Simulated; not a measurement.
# Ta2O6Li2, PBE: a self-consistent calculation at fixed positions

Program: an electronic-structure code (development build), plane waves with its own PAW datasets. The cell is strained, with displaced atoms. It was generated, and needn't be a real material.

## Input

Lengths are in Å, energies in eV and positions fractional. Keys for the starting density, mixing and convergence are left out.

```yaml
crystal:
  lattice:
    - [5.154289, -0.001556, 0.004769]
    - [-2.578492, 4.437295, 0.01179]
    - [-2.573343, 1.494207, 4.58956]
  atoms:
    - { symbol: Ta, position: [0.990768, 0.005587, 0.995982] }
    - { symbol: Ta, position: [0.504945, 0.475524, 0.519467] }
    - { symbol: O, position: [0.111159, 0.274659, 0.215485] }
    - { symbol: O, position: [0.704743, 0.628661, 0.217303] }
    - { symbol: O, position: [0.400214, 0.893272, 0.234688] }
    - { symbol: O, position: [0.196262, 0.375017, 0.667554] }
    - { symbol: O, position: [0.890439, 0.782369, 0.713474] }
    - { symbol: O, position: [0.608409, 0.108405, 0.704172] }
    - { symbol: Li, position: [0.31813, 0.731892, 0.863418] }
    - { symbol: Li, position: [0.794148, 0.238243, 0.350722] }
kpoints:
  mp_grid: { grid: [4, 4, 4], shift: [0.0, 0.0, 0.5] }
magnetization:
  spin_polarized: false
scf:
  occupations: { method: fermi_dirac }
  lower_state_search: "off"
hamiltonian:
  pseudopotentials: { kind: paw }
  xc: pbe
basis:
  ecutwfc: 420
```

## Result

- Free energy: -23689.6947 eV per cell, -2368.9695 eV per atom (its zero depends on the PAW datasets)
- Energy extrapolated to zero smearing: -23689.6947 eV per cell
- Valence electrons: 68
- k-points at the start of the run: 32
- Spin: not polarised

Electrons near each atom are the smooth valence density's integral over a sphere (radii in Å: Ta 1.40, O 0.95, Li 1.40). The spheres may overlap, only waves up to 11 Å⁻¹ are summed, and the values aren't ionic charges.

| Atom | Electrons |
|---|---|
| Ta 1 | 11.59 |
| Ta 2 | 12.01 |
| O 3 | 5.78 |
| O 4 | 5.80 |
| O 5 | 5.71 |
| O 6 | 5.83 |
| O 7 | 5.75 |
| O 8 | 5.86 |
| Li 9 | 3.47 |
| Li 10 | 3.62 |

Long-wave Fourier components of the smooth valence density, as its integral over the cell times exp(-iG·r), in electrons:

| h k l | d, Å | Re | Im |
|---|---|---|---|
| 0 0 1 | 4.587 | -2.47 | 0.34 |
| 1 0 0 | 4.245 | -0.33 | 1.14 |
| 1 -1 -1 | 4.243 | -0.70 | 1.09 |
| 0 1 0 | 4.215 | 1.15 | -1.56 |
| 0 1 1 | 3.740 | 15.3 | 5.83 |
| 1 -1 0 | 3.739 | 14.9 | 4.67 |
| 1 0 -1 | 3.732 | 14.7 | -2.82 |
| 1 0 1 | 2.729 | 9.94 | -0.17 |
| 1 -1 -2 | 2.726 | 9.07 | 4.54 |
| 0 1 -1 | 2.710 | 11.0 | 3.41 |
| 2 -1 -1 | 2.577 | 1.25 | -0.61 |
| 1 -2 -1 | 2.566 | 5.21 | 0.10 |
| 1 1 0 | 2.565 | 1.35 | -0.87 |
| 0 1 2 | 2.345 | -3.82 | 0.45 |

This state isn't known to be the ground state.
